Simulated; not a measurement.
# Hf2Ga2Se, r2SCAN: a self-consistent calculation at fixed positions

Program: an electronic-structure code (development build), plane waves with its own PAW datasets. The cell is a crystal's, with a point defect. It was generated, and needn't be a real material.

## Input

Lengths are in Å, energies in eV and positions fractional. Keys for the starting density, mixing and convergence are left out.

```yaml
crystal:
  lattice:
    - [3.537854, 0.061048, -0.060041]
    - [0.061048, 3.564643, 0.093677]
    - [-0.137614, 0.21471, 8.3579]
  atoms:
    - { symbol: Hf, position: [0.005867, 0.483277, 0.255501] }
    - { symbol: Hf, position: [0.497005, 0.99441, 0.750293] }
    - { symbol: Ga, position: [0.013419, 0.006535, 0.995072] }
    - { symbol: Ga, position: [0.500099, 0.486852, 0.000788] }
    - { symbol: Se, position: [0.005144, 0.505735, 0.615316] }
kpoints:
  mp_grid: { grid: [5, 5, 2], shift: [0.0, 0.5, 0.5] }
magnetization:
  spin_polarized: false
scf:
  occupations: { method: fermi_dirac, width: 0.1181 }
  lower_state_search: "off"
hamiltonian:
  pseudopotentials: { kind: paw }
  xc: r2scan
basis:
  ecutwfc: 500
```

## Result

- Free energy: -44526.2843 eV per cell, -8905.2569 eV per atom (its zero depends on the PAW datasets)
- Energy extrapolated to zero smearing: -44526.2071 eV per cell
- Valence electrons: 94
- k-points at the start of the run: 25
- Spin: not polarised

Electrons near each atom are the smooth valence density's integral over a sphere (radii in Å: Hf 1.40, Ga 1.40, Se 1.40). The spheres may overlap, only waves up to 11 Å⁻¹ are summed, and the values aren't ionic charges.

| Atom | Electrons |
|---|---|
| Hf 1 | 23.75 |
| Hf 2 | 24.02 |
| Ga 3 | 12.56 |
| Ga 4 | 12.57 |
| Se 5 | 15.25 |

Long-wave Fourier components of the smooth valence density, as its integral over the cell times exp(-iG·r), in electrons:

| h k l | d, Å | Re | Im |
|---|---|---|---|
| 0 0 1 | 8.346 | 12.6 | 10.4 |
| 0 0 2 | 4.173 | -18.5 | -10.8 |
| 0 1 0 | 3.559 | -11.8 | -2.12 |
| 1 0 0 | 3.535 | 11.9 | -2.29 |
| 0 1 1 | 3.338 | 6.55 | 28.0 |
| 1 0 -1 | 3.296 | -9.31 | 28.2 |
| 1 0 1 | 3.215 | -9.26 | -28.8 |
| 0 1 -1 | 3.213 | 12.0 | -30.3 |
| 0 0 3 | 2.782 | 24.4 | 9.14 |
| 0 1 2 | 2.781 | -0.96 | 10.1 |
| 1 0 -2 | 2.745 | 1.56 | 8.82 |
| 1 0 2 | 2.652 | 1.02 | -8.26 |
| 0 1 -2 | 2.640 | -1.84 | -9.51 |
| 1 1 0 | 2.554 | -24.0 | -1.59 |

This state isn't known to be the ground state.
